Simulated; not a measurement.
# Se2NdRb, PBE +U with spin-orbit coupling: a self-consistent calculation at fixed positions

Program: an electronic-structure code (development build), plane waves with its own PAW datasets. The cell is a known structure type with other elements put in, then strained and with its atoms displaced. It was generated, and needn't be a real material.

## Input

Lengths are in Å, energies in eV and positions fractional. Keys for the starting density, mixing and convergence are left out.

```yaml
crystal:
  lattice:
    - [2.00074, -3.42773, 0.111442]
    - [-2.052081, 0.870622, 7.924873]
    - [-2.242618, -3.567377, 0.095889]
  atoms:
    - { symbol: Se, position: [0.4579, 0.692244, 0.768257] }
    - { symbol: Se, position: [0.518822, 0.296967, 0.257143] }
    - { symbol: Nd, position: [0.020894, 0.499132, 0.514917], spin: 3, spin_axis: [0.9525, -0.30411, 0.01606] }
    - { symbol: Rb, position: [0.989194, 0.009569, 0.984281] }
kpoints:
  mp_grid: { grid: [5, 3, 5], shift: [0.5, 0.0, 0.0] }
magnetization:
  noncollinear: true
  spin_orbit: true
scf:
  occupations: { method: fermi_dirac, width: 0.1242 }
hamiltonian:
  pseudopotentials: { kind: paw_fr }
  xc: pbe
  hubbard:
    sites: [{ species: Nd, l: f, u_eff: 6.48 }]
    projectors: all-electron-ortho-atomic
basis:
  ecutwfc: 420
```

## Result

- Free energy: -21550.2730 eV per cell, -5387.5682 eV per atom (its zero depends on the PAW datasets)
- Energy extrapolated to zero smearing: -21550.2729 eV per cell
- Valence electrons: 55
- k-points at the start of the run: 75
- Spin: spinor wavefunctions
- Total spin moment of the cell: about (2.7, -0.9, -0.1) μB

Electrons near each atom are the smooth valence density's integral over a sphere (radii in Å: Se 1.40, Nd 1.40, Rb 1.40). The spheres may overlap, only waves up to 11 Å⁻¹ are summed, and the values aren't ionic charges. The spin moments are the program's own, under a smooth weight round each atom that overlaps its neighbours', so an atom can show some of a neighbour's spin and they needn't add up to the total.

| Atom | Electrons | Spin moment (x, y, z), μB |
|---|---|---|
| Se 1 | 15.18 | -0.01, 0.00, 0.00 |
| Se 2 | 15.19 | -0.01, 0.00, 0.00 |
| Nd 3 | 11.51 | 2.56, -0.82, -0.08 |
| Rb 4 | 7.48 | 0.00, 0.00, 0.00 |

Eigenvalues of the Hubbard occupation matrices (spin and orbital together):

- Nd 3 4f: 0.00 0.00 0.00 0.00 0.00 0.01 0.01 0.01 0.01 0.02 0.02 1.00 1.00 1.00

Long-wave Fourier components of the smooth valence density, as its integral over the cell times exp(-iG·r), in electrons:

| h k l | d, Å | Re | Im |
|---|---|---|---|
| 0 1 0 | 7.957 | -14.2 | -0.87 |
| 0 2 0 | 3.978 | -6.09 | -1.95 |
| 0 0 1 | 3.677 | -1.99 | 1.20 |
| 0 1 1 | 3.587 | -10.4 | 0.57 |
| 1 0 1 | 3.480 | 1.19 | 2.53 |
| 1 -1 0 | 3.460 | 0.66 | 1.80 |
| 1 0 0 | 3.408 | -10.9 | -2.37 |
| 1 -1 1 | 3.296 | -11.2 | 0.31 |
| 0 1 -1 | 3.135 | 32.2 | 2.39 |
| 1 1 1 | 3.090 | 30.7 | -0.45 |
| 1 -2 0 | 2.980 | 29.9 | -0.04 |
| 0 2 1 | 2.974 | 10.4 | 0.30 |
| 1 1 0 | 2.884 | 8.35 | 1.97 |
| 1 -2 1 | 2.741 | 7.76 | 1.67 |

This state isn't known to be the ground state. An open f shell has many self-consistent states, and a run often ends in a higher one.
